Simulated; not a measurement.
# Pd2Sb2, a composed functional: a self-consistent calculation at fixed positions

Program: an electronic-structure code (development build), plane waves with its own PAW datasets. The cell matches entry 9008907 of the Crystallography Open Database, at 1.000 times its volume per atom.

## Input

Lengths are in Å, energies in eV and positions fractional. Keys for the starting density, mixing and convergence are left out.

```yaml
crystal:
  lattice:
    - [4.06939596, 0.0, 0.0]
    - [-2.03469798, 3.52419688, 0.0]
    - [0.0, 0.0, 5.58117155]
  atoms:
    - { symbol: Pd, position: [0.0, 0.0, 0.0] }
    - { symbol: Pd, position: [0.0, 0.0, 0.5] }
    - { symbol: Sb, position: [0.33333, 0.66667, 0.25] }
    - { symbol: Sb, position: [0.66666, 0.33333, 0.75] }
kpoints:
  mp_grid: { grid: [5, 5, 3], shift: [0.0, 0.0, 0.0] }
magnetization:
  spin_polarized: false
scf:
  occupations: { method: fermi_dirac }
  lower_state_search: "off"
hamiltonian:
  pseudopotentials: { kind: paw }
  xc: { exchange: r2scan, correlation: pbesol }
basis:
  ecutwfc: 500
```

## Result

- Free energy: -27006.4584 eV per cell, -6751.6146 eV per atom (its zero depends on the PAW datasets)
- Energy extrapolated to zero smearing: -27006.4277 eV per cell
- Valence electrons: 66
- k-points at the start of the run: 10
- Spin: not polarised

Electrons near each atom are the smooth valence density's integral over a sphere (radii in Å: Pd 1.40, Sb 1.40). The spheres may overlap, only waves up to 11 Å⁻¹ are summed, and the values aren't ionic charges.

| Atom | Electrons |
|---|---|
| Pd 1 | 17.51 |
| Pd 2 | 17.51 |
| Sb 3 | 13.15 |
| Sb 4 | 13.15 |

Long-wave Fourier components of the smooth valence density, as its integral over the cell times exp(-iG·r), in electrons:

| h k l | d, Å | Re | Im |
|---|---|---|---|
| 0 1 0 | 3.524 | 16.1 | 0.00 |
| 1 0 0 | 3.524 | 16.1 | 0.00 |
| 1 -1 0 | 3.524 | 16.1 | 0.00 |
| 0 1 1 | 2.980 | 15.2 | 0.00 |
| 0 1 -1 | 2.980 | -15.2 | 0.00 |
| 1 0 1 | 2.980 | -15.2 | 0.00 |
| 1 0 -1 | 2.980 | 15.2 | 0.00 |
| 1 -1 1 | 2.980 | 15.2 | 0.00 |
| 1 -1 -1 | 2.980 | -15.2 | 0.00 |
| 0 0 2 | 2.791 | 5.38 | 0.00 |
| 0 1 2 | 2.188 | 23.3 | 0.00 |
| 0 1 -2 | 2.188 | 23.3 | 0.00 |
| 1 0 2 | 2.188 | 23.3 | 0.00 |
| 1 0 -2 | 2.188 | 23.3 | 0.00 |

This state isn't known to be the ground state.
